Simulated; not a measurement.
# C4Al2Ca4, r2SCAN: a self-consistent calculation at fixed positions

Program: an electronic-structure code (development build), plane waves with its own PAW datasets. The cell is a known structure type with other elements put in, then strained and with its atoms displaced. It was generated, and needn't be a real material.

## Input

Lengths are in Å, energies in eV and positions fractional. Keys for the starting density, mixing and convergence are left out.

```yaml
crystal:
  lattice:
    - [0.011219, 5.466291, -0.023639]
    - [4.791174, -2.723402, 0.015427]
    - [1.60447, 0.034248, -7.211039]
  atoms:
    - { symbol: C, position: [0.246253, 0.24609, 0.985079] }
    - { symbol: C, position: [0.052584, 0.764705, 0.50084] }
    - { symbol: C, position: [0.796172, 0.770464, 0.990002] }
    - { symbol: C, position: [0.961508, 0.238344, 0.522664] }
    - { symbol: Al, position: [0.128168, 0.014795, 0.748533] }
    - { symbol: Al, position: [0.873471, 0.983222, 0.267214] }
    - { symbol: Ca, position: [0.465222, 0.686538, 0.660262] }
    - { symbol: Ca, position: [0.800117, 0.34027, 0.846698] }
    - { symbol: Ca, position: [0.511067, 0.291429, 0.364807] }
    - { symbol: Ca, position: [0.224905, 0.680391, 0.148403] }
kpoints:
  mp_grid: { grid: [4, 4, 3], shift: [0.0, 0.0, 0.0] }
magnetization:
  spin_polarized: false
scf:
  occupations: { method: fermi_dirac }
  lower_state_search: "off"
hamiltonian:
  pseudopotentials: { kind: paw }
  xc: r2scan
basis:
  ecutwfc: 500
```

## Result

- Free energy: -9367.9263 eV per cell, -936.7926 eV per atom (its zero depends on the PAW datasets)
- Energy extrapolated to zero smearing: -9367.8609 eV per cell
- Valence electrons: 62
- k-points at the start of the run: 26
- Spin: not polarised

Electrons near each atom are the smooth valence density's integral over a sphere (radii in Å: C 1.06, Al 1.40, Ca 1.40). The spheres may overlap, only waves up to 11 Å⁻¹ are summed, and the values aren't ionic charges.

| Atom | Electrons |
|---|---|
| C 1 | 3.32 |
| C 2 | 3.32 |
| C 3 | 3.33 |
| C 4 | 3.31 |
| Al 5 | 2.13 |
| Al 6 | 1.89 |
| Ca 7 | 8.43 |
| Ca 8 | 8.43 |
| Ca 9 | 8.41 |
| Ca 10 | 8.39 |

Long-wave Fourier components of the smooth valence density, as its integral over the cell times exp(-iG·r), in electrons:

| h k l | d, Å | Re | Im |
|---|---|---|---|
| 0 0 1 | 7.212 | -0.52 | 2.14 |
| 1 0 0 | 4.725 | -1.77 | -1.80 |
| 1 -1 0 | 4.717 | -4.16 | -0.28 |
| 0 1 0 | 4.683 | -7.90 | 0.13 |
| 0 1 1 | 4.385 | -1.33 | -0.25 |
| 1 0 1 | 4.183 | -2.57 | 1.17 |
| 1 -1 -1 | 4.145 | 4.81 | 0.08 |
| 1 -1 1 | 3.776 | -8.57 | 0.67 |
| 1 0 -1 | 3.757 | 12.2 | -0.61 |
| 0 0 2 | 3.606 | 1.80 | 0.70 |
| 0 1 -1 | 3.589 | -1.55 | 2.72 |
| 0 1 2 | 3.213 | 22.4 | -1.20 |
| 1 0 2 | 3.043 | -4.92 | -0.40 |
| 1 -1 -2 | 3.016 | -7.96 | -3.24 |

This state isn't known to be the ground state.
